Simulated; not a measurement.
# Be4Pd4, r2SCAN: a self-consistent calculation at fixed positions

Program: an electronic-structure code (development build), plane waves with its own PAW datasets. The cell is strained, with displaced atoms. It was generated, and needn't be a real material.

## Input

Lengths are in Å, energies in eV and positions fractional. Keys for the starting density, mixing and convergence are left out.

```yaml
crystal:
  lattice:
    - [2.891917, 0.024576, -2.768061]
    - [0.088961, 5.683759, 0.039809]
    - [3.006566, 0.064385, 2.88271]
  atoms:
    - { symbol: Be, position: [0.014437, 0.979996, 0.987138] }
    - { symbol: Be, position: [0.012945, 0.487315, 0.005615] }
    - { symbol: Be, position: [0.514985, 0.973092, 0.516065] }
    - { symbol: Be, position: [0.511437, 0.473783, 0.496355] }
    - { symbol: Pd, position: [0.009412, 0.260933, 0.526136] }
    - { symbol: Pd, position: [0.970356, 0.757179, 0.493079] }
    - { symbol: Pd, position: [0.532985, 0.263241, 0.015636] }
    - { symbol: Pd, position: [0.49467, 0.739205, 0.995027] }
kpoints:
  mp_grid: { grid: [5, 3, 4], shift: [0.0, 0.0, 0.0] }
magnetization:
  spin_polarized: false
scf:
  occupations: { method: fermi_dirac }
  lower_state_search: "off"
hamiltonian:
  pseudopotentials: { kind: paw }
  xc: r2scan
basis:
  ecutwfc: 500
```

## Result

- Free energy: -28320.3256 eV per cell, -3540.0407 eV per atom (its zero depends on the PAW datasets)
- Energy extrapolated to zero smearing: -28320.2758 eV per cell
- Valence electrons: 80
- k-points at the start of the run: 31
- Spin: not polarised

Electrons near each atom are the smooth valence density's integral over a sphere (radii in Å: Be 1.31, Pd 1.40). The spheres may overlap, only waves up to 11 Å⁻¹ are summed, and the values aren't ionic charges.

| Atom | Electrons |
|---|---|
| Be 1 | 1.97 |
| Be 2 | 2.09 |
| Be 3 | 2.04 |
| Be 4 | 2.11 |
| Pd 5 | 17.51 |
| Pd 6 | 17.53 |
| Pd 7 | 17.51 |
| Pd 8 | 17.52 |

Long-wave Fourier components of the smooth valence density, as its integral over the cell times exp(-iG·r), in electrons:

| h k l | d, Å | Re | Im |
|---|---|---|---|
| 0 1 0 | 5.681 | -2.78 | 0.11 |
| 0 0 1 | 4.160 | 0.13 | 0.89 |
| 1 0 0 | 3.999 | 0.04 | 4.18 |
| 0 1 1 | 3.407 | -0.68 | 0.01 |
| 0 1 -1 | 3.308 | -2.56 | -0.16 |
| 1 1 0 | 3.288 | 1.49 | -0.45 |
| 1 -1 0 | 3.253 | 1.62 | 0.41 |
| 1 0 1 | 2.946 | -42.7 | 2.42 |
| 0 2 0 | 2.841 | -42.3 | 3.50 |
| 1 0 -1 | 2.824 | -42.3 | -1.74 |
| 1 1 1 | 2.649 | 10.3 | -0.96 |
| 1 -1 1 | 2.584 | -6.64 | -0.06 |
| 1 -1 -1 | 2.542 | 0.22 | -0.07 |
| 1 1 -1 | 2.515 | 3.18 | -0.11 |

This state isn't known to be the ground state.
